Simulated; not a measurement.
# Sb4Ti4, LDA with spin-orbit coupling: a self-consistent calculation at fixed positions

Program: an electronic-structure code (development build), plane waves with its own PAW datasets. The cell is a known structure type with other elements put in, at an estimated volume. It was generated, and needn't be a real material.

## Input

Lengths are in Å, energies in eV and positions fractional. Keys for the starting density, mixing and convergence are left out.

```yaml
crystal:
  lattice:
    - [3.97163761, 0.0, 0.0]
    - [-3.97163662, 6.87907938, 0.0]
    - [0.0, 0.0, 5.2670028]
  atoms:
    - { symbol: Sb, position: [0.3333, 0.33335, 0.25] }
    - { symbol: Sb, position: [0.3333, 0.83335, 0.25] }
    - { symbol: Sb, position: [0.6666, 0.16665, 0.75] }
    - { symbol: Sb, position: [0.6666, 0.66665, 0.75] }
    - { symbol: Ti, position: [0.0, 0.0, 0.0], spin: 1, spin_axis: [0.0, 0.0, 1.0] }
    - { symbol: Ti, position: [0.0, 0.5, 0.0], spin: 1, spin_axis: [0.0, 0.0, 1.0] }
    - { symbol: Ti, position: [0.0, 0.0, 0.5], spin: 1, spin_axis: [0.0, 0.0, 1.0] }
    - { symbol: Ti, position: [0.0, 0.5, 0.5], spin: 1, spin_axis: [0.0, 0.0, 1.0] }
kpoints:
  mp_grid: { grid: [5, 3, 4], shift: [0.0, 0.5, 0.0] }
magnetization:
  noncollinear: true
  spin_orbit: true
scf:
  occupations: { method: fermi_dirac }
hamiltonian:
  pseudopotentials: { kind: paw_fr }
  xc: lda
basis:
  ecutwfc: 420
```

## Result

- Free energy: -35156.2150 eV per cell, -4394.5269 eV per atom (its zero depends on the PAW datasets)
- Energy extrapolated to zero smearing: -35156.1219 eV per cell
- Valence electrons: 108
- k-points at the start of the run: 45
- Spin: spinor wavefunctions, with every site's spin moment under 0.01 μB

Electrons near each atom are the smooth valence density's integral over a sphere (radii in Å: Sb 1.40, Ti 1.40). The spheres may overlap, only waves up to 11 Å⁻¹ are summed, and the values aren't ionic charges.

| Atom | Electrons |
|---|---|
| Sb 1 | 13.59 |
| Sb 2 | 13.59 |
| Sb 3 | 13.59 |
| Sb 4 | 13.59 |
| Ti 5 | 11.42 |
| Ti 6 | 11.42 |
| Ti 7 | 11.42 |
| Ti 8 | 11.42 |

Long-wave Fourier components of the smooth valence density, as its integral over the cell times exp(-iG·r), in electrons:

| h k l | d, Å | Re | Im |
|---|---|---|---|
| 0 2 0 | 3.439 | 12.8 | 0.00 |
| 1 0 0 | 3.439 | 12.8 | -0.01 |
| 1 -2 0 | 3.439 | 12.8 | -0.01 |
| 0 2 1 | 2.880 | 29.8 | 0.00 |
| 0 2 -1 | 2.880 | -29.8 | 0.00 |
| 1 0 1 | 2.880 | -29.8 | -0.01 |
| 1 0 -1 | 2.880 | 29.8 | 0.01 |
| 1 -2 1 | 2.880 | 29.8 | 0.01 |
| 1 -2 -1 | 2.880 | -29.8 | -0.01 |
| 0 0 2 | 2.634 | -6.19 | 0.00 |
| 0 2 2 | 2.091 | 32.4 | 0.00 |
| 0 2 -2 | 2.091 | 32.4 | 0.00 |
| 1 0 2 | 2.091 | 32.4 | 0.00 |
| 1 0 -2 | 2.091 | 32.4 | 0.00 |

This state isn't known to be the ground state.
